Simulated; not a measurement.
# BaGd2CoO5, PBE: a self-consistent calculation at fixed positions

Program: an electronic-structure code (development build), plane waves with its own PAW datasets. The cell is a slab in vacuum. It was generated, and needn't be a real material.

## Input

Lengths are in Å, energies in eV and positions fractional. Keys for the starting density, mixing and convergence are left out.

```yaml
crystal:
  lattice:
    - [3.977563, 0.0, 0.0]
    - [-1.919581, 6.322311, 0.0]
    - [0.0, 0.0, 16.559609]
  atoms:
    - { symbol: Ba, position: [0.131794, 0.306738, 0.25442] }
    - { symbol: Gd, position: [0.247311, 0.456477, 0.038662] }
    - { symbol: Gd, position: [0.897816, 0.805664, 0.162479] }
    - { symbol: Co, position: [0.566784, 0.136743, 0.092537] }
    - { symbol: O, position: [0.044607, 0.129877, 0.099565] }
    - { symbol: O, position: [0.365893, 0.778224, 0.064561] }
    - { symbol: O, position: [0.503884, 0.979884, 0.219797] }
    - { symbol: O, position: [0.736634, 0.472685, 0.126875] }
    - { symbol: O, position: [0.82619, 0.659346, 0.286936] }
kpoints:
  mp_grid: { grid: [5, 3, 1], shift: [0.0, 0.0, 0.0] }
magnetization:
  spin_polarized: false
scf:
  occupations: { method: fermi_dirac }
  lower_state_search: "off"
hamiltonian:
  pseudopotentials: { kind: paw }
  xc: pbe
basis:
  ecutwfc: 420
```

## Result

- Free energy: -32567.9633 eV per cell, -3618.6626 eV per atom (its zero depends on the PAW datasets)
- Energy extrapolated to zero smearing: -32567.1269 eV per cell
- Valence electrons: 93
- k-points at the start of the run: 8
- Spin: not polarised

Electrons near each atom are the smooth valence density's integral over a sphere (radii in Å: Ba 1.40, Gd 1.40, Co 1.39, O 0.95). The spheres may overlap, only waves up to 11 Å⁻¹ are summed, and the values aren't ionic charges.

| Atom | Electrons |
|---|---|
| Ba 1 | 7.32 |
| Gd 2 | 16.04 |
| Gd 3 | 15.94 |
| Co 4 | 16.58 |
| O 5 | 5.67 |
| O 6 | 5.59 |
| O 7 | 5.50 |
| O 8 | 5.61 |
| O 9 | 5.43 |

Long-wave Fourier components of the smooth valence density, as its integral over the cell times exp(-iG·r), in electrons:

| h k l | d, Å | Re | Im |
|---|---|---|---|
| 0 0 1 | 16.560 | 54.2 | -59.9 |
| 0 0 2 | 8.280 | 0.10 | -52.0 |
| 0 1 0 | 6.322 | 0.11 | -2.08 |
| 0 1 1 | 5.907 | 1.88 | -11.3 |
| 0 1 -1 | 5.907 | -3.49 | -1.04 |
| 0 0 3 | 5.520 | -8.87 | -24.7 |
| 0 1 2 | 5.025 | -11.5 | -19.5 |
| 0 1 -2 | 5.025 | -5.77 | -1.23 |
| 0 1 3 | 4.158 | -27.6 | -8.48 |
| 0 1 -3 | 4.158 | -6.96 | -5.85 |
| 0 0 4 | 4.140 | -7.13 | -20.2 |
| 1 0 0 | 3.806 | -0.94 | 1.67 |
| 1 -1 0 | 3.782 | 0.23 | 0.08 |
| 1 0 1 | 3.709 | 2.53 | -8.64 |

This state isn't known to be the ground state.
